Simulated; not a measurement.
# PtAl2, PBE: a self-consistent calculation at fixed positions

Program: an electronic-structure code (development build), plane waves with its own PAW datasets. The cell is a slab in vacuum. It was generated, and needn't be a real material.

## Input

Lengths are in Å, energies in eV and positions fractional. Keys for the starting density, mixing and convergence are left out.

```yaml
crystal:
  lattice:
    - [4.242722, 0.0, 0.0]
    - [-0.06154, 4.262338, 0.0]
    - [0.0, 0.0, 13.576741]
  atoms:
    - { symbol: Pt, position: [0.623934, 0.413501, 0.154373] }
    - { symbol: Al, position: [0.185279, 0.367121, 0.051235] }
    - { symbol: Al, position: [0.66757, 0.92066, 0.054541] }
kpoints:
  mp_grid: { grid: [4, 4, 1], shift: [0.5, 0.0, 0.0] }
magnetization:
  spin_polarized: false
scf:
  occupations: { method: methfessel_paxton, width: 0.0842 }
  lower_state_search: "off"
hamiltonian:
  pseudopotentials: { kind: paw }
  xc: pbe
basis:
  ecutwfc: 420
```

## Result

- Free energy: -13596.7351 eV per cell, -4532.2450 eV per atom (its zero depends on the PAW datasets)
- Energy extrapolated to zero smearing: -13596.7351 eV per cell
- Valence electrons: 24
- k-points at the start of the run: 8
- Spin: not polarised

Electrons near each atom are the smooth valence density's integral over a sphere (radii in Å: Pt 1.40, Al 1.40). The spheres may overlap, only waves up to 11 Å⁻¹ are summed, and the values aren't ionic charges.

| Atom | Electrons |
|---|---|
| Pt 1 | 16.99 |
| Al 2 | 2.02 |
| Al 3 | 1.94 |

Long-wave Fourier components of the smooth valence density, as its integral over the cell times exp(-iG·r), in electrons:

| h k l | d, Å | Re | Im |
|---|---|---|---|
| 0 0 1 | 13.577 | 15.1 | -16.3 |
| 0 0 2 | 6.788 | -2.48 | -17.8 |
| 0 0 3 | 4.526 | -12.4 | -5.78 |
| 0 1 0 | 4.262 | -11.6 | -7.54 |
| 1 0 0 | 4.242 | -9.99 | 9.61 |
| 0 1 1 | 4.067 | -12.2 | 5.13 |
| 0 1 -1 | 4.067 | -0.49 | -13.7 |
| 1 0 1 | 4.049 | 2.20 | 13.3 |
| 1 0 -1 | 4.049 | -13.4 | -2.69 |
| 0 1 2 | 3.610 | -2.32 | 12.1 |
| 0 1 -2 | 3.610 | 10.2 | -7.89 |
| 1 0 2 | 3.598 | 11.4 | 5.35 |
| 1 0 -2 | 3.598 | -5.14 | -11.6 |
| 0 0 4 | 3.394 | -8.76 | 6.46 |

This state isn't known to be the ground state.
